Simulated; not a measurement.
# La2Si4Al2, r2SCAN: a self-consistent calculation at fixed positions

Program: an electronic-structure code (development build), plane waves with its own PAW datasets. The cell is strained, with displaced atoms. It was generated, and needn't be a real material.

## Input

Lengths are in Å, energies in eV and positions fractional. Keys for the starting density, mixing and convergence are left out.

```yaml
crystal:
  lattice:
    - [2.083094, 3.570911, 0.00157]
    - [-2.096731, 3.578784, -0.013235]
    - [0.040353, -0.018358, 11.511051]
  atoms:
    - { symbol: La, position: [0.970016, 0.97761, 0.195317] }
    - { symbol: La, position: [0.95217, 0.034483, 0.818489] }
    - { symbol: Si, position: [0.359043, 0.383322, 0.008625] }
    - { symbol: Si, position: [0.573356, 0.805895, 0.990507] }
    - { symbol: Si, position: [0.407629, 0.29183, 0.373396] }
    - { symbol: Si, position: [0.658633, 0.651993, 0.64217] }
    - { symbol: Al, position: [0.357098, 0.281063, 0.581413] }
    - { symbol: Al, position: [0.708966, 0.530118, 0.432798] }
kpoints:
  mp_grid: { grid: [5, 5, 2], shift: [0.0, 0.0, 0.0] }
magnetization:
  spin_polarized: false
scf:
  occupations: { method: fermi_dirac, width: 0.0317 }
  lower_state_search: "off"
hamiltonian:
  pseudopotentials: { kind: paw }
  xc: r2scan
basis:
  ecutwfc: 500
```

## Result

- Free energy: -16168.4051 eV per cell, -2021.0506 eV per atom (its zero depends on the PAW datasets)
- Energy extrapolated to zero smearing: -16168.3990 eV per cell
- Valence electrons: 44
- k-points at the start of the run: 26
- Spin: not polarised

Electrons near each atom are the smooth valence density's integral over a sphere (radii in Å: La 1.40, Si 1.40, Al 1.40). The spheres may overlap, only waves up to 11 Å⁻¹ are summed, and the values aren't ionic charges.

| Atom | Electrons |
|---|---|
| La 1 | 8.23 |
| La 2 | 8.26 |
| Si 3 | 3.65 |
| Si 4 | 3.68 |
| Si 5 | 3.72 |
| Si 6 | 3.58 |
| Al 7 | 2.29 |
| Al 8 | 2.44 |

Long-wave Fourier components of the smooth valence density, as the integral over the cell of the density times exp(-iG·r), in electrons:

| h k l | d, Å | Re | Im |
|---|---|---|---|
| 0 0 1 | 11.511 | 5.30 | 0.14 |
| 0 0 2 | 5.755 | -4.07 | 0.92 |
| 0 0 3 | 3.837 | -3.85 | 0.93 |
| 0 1 0 | 3.614 | 7.12 | -0.93 |
| 1 0 0 | 3.602 | 4.23 | 2.69 |
| 1 1 0 | 3.575 | 7.15 | 2.55 |
| 0 1 -1 | 3.456 | 5.11 | 1.35 |
| 1 0 1 | 3.442 | 1.73 | -0.14 |
| 0 1 1 | 3.441 | 4.62 | 0.73 |
| 1 0 -1 | 3.434 | 5.00 | 0.15 |
| 1 1 -1 | 3.417 | 0.54 | 1.63 |
| 1 1 1 | 3.411 | 6.31 | 0.81 |
| 0 1 -2 | 3.071 | -8.90 | -0.62 |
| 1 0 2 | 3.060 | -7.34 | -1.71 |

This state isn't known to be the ground state.
